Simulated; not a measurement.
# Ir2Y2, PBE: a self-consistent calculation at fixed positions

Program: an electronic-structure code (development build), plane waves with its own PAW datasets. The cell is strained, with displaced atoms. It was generated, and needn't be a real material.

## Input

Lengths are in Å, energies in eV and positions fractional. Keys for the starting density, mixing and convergence are left out.

```yaml
crystal:
  lattice:
    - [3.510015, 0.011068, -3.448205]
    - [-0.074427, 3.487979, -0.085494]
    - [3.460071, -0.159921, 3.398261]
  atoms:
    - { symbol: Ir, position: [0.013683, 0.951878, 0.994607] }
    - { symbol: Ir, position: [0.523971, 0.029879, 0.456673] }
    - { symbol: "Y", position: [0.021879, 0.506045, 0.491044] }
    - { symbol: "Y", position: [0.516777, 0.383462, 0.992559] }
kpoints:
  mp_grid: { grid: [4, 5, 4], shift: [0.5, 0.5, 0.0] }
magnetization:
  spin_polarized: true
  magnetic_field: -15.41
scf:
  occupations: { method: fermi_dirac, width: 0.0105 }
hamiltonian:
  pseudopotentials: { kind: paw }
  xc: pbe
basis:
  ecutwfc: 420
```

## Result

- Free energy: -31570.5225 eV per cell, -7892.6306 eV per atom (its zero depends on the PAW datasets)
- Energy extrapolated to zero smearing: -31570.5223 eV per cell
- Valence electrons: 56
- k-points at the start of the run: 40
- Spin: collinear
- Total spin moment of the cell: about -0.2 μB

Electrons near each atom are the smooth valence density's integral over a sphere (radii in Å: Ir 1.40, Y 1.40). The spheres may overlap, only waves up to 11 Å⁻¹ are summed, and the values aren't ionic charges. The spin moments are the program's own, from other spheres that don't overlap.

| Atom | Electrons | Spin moment, μB |
|---|---|---|
| Ir 1 | 15.90 | -0.17 |
| Ir 2 | 15.94 | -0.01 |
| Y 3 | 9.01 | 0.00 |
| Y 4 | 9.10 | 0.01 |

Long-wave Fourier components of the smooth valence density, as its integral over the cell times exp(-iG·r), in electrons:

| h k l | d, Å | Re | Im |
|---|---|---|---|
| 1 0 0 | 4.920 | 0.07 | 0.64 |
| 0 0 1 | 4.841 | 0.51 | -3.32 |
| 1 0 1 | 3.482 | 10.4 | 1.68 |
| 0 1 0 | 3.482 | 11.3 | -2.70 |
| 1 0 -1 | 3.420 | 9.46 | -3.89 |
| 0 1 -1 | 2.919 | 1.81 | 3.18 |
| 1 1 0 | 2.849 | -0.53 | 9.01 |
| 1 -1 0 | 2.835 | -2.30 | -7.16 |
| 0 1 1 | 2.743 | 0.84 | -0.97 |
| 1 -1 1 | 2.517 | 22.5 | -3.48 |
| 1 1 -1 | 2.503 | 22.1 | -1.87 |
| 2 0 0 | 2.460 | 23.2 | -5.63 |
| 0 0 2 | 2.421 | 22.1 | 5.33 |
| 1 1 1 | 2.411 | 22.0 | 3.37 |

This state isn't known to be the ground state.
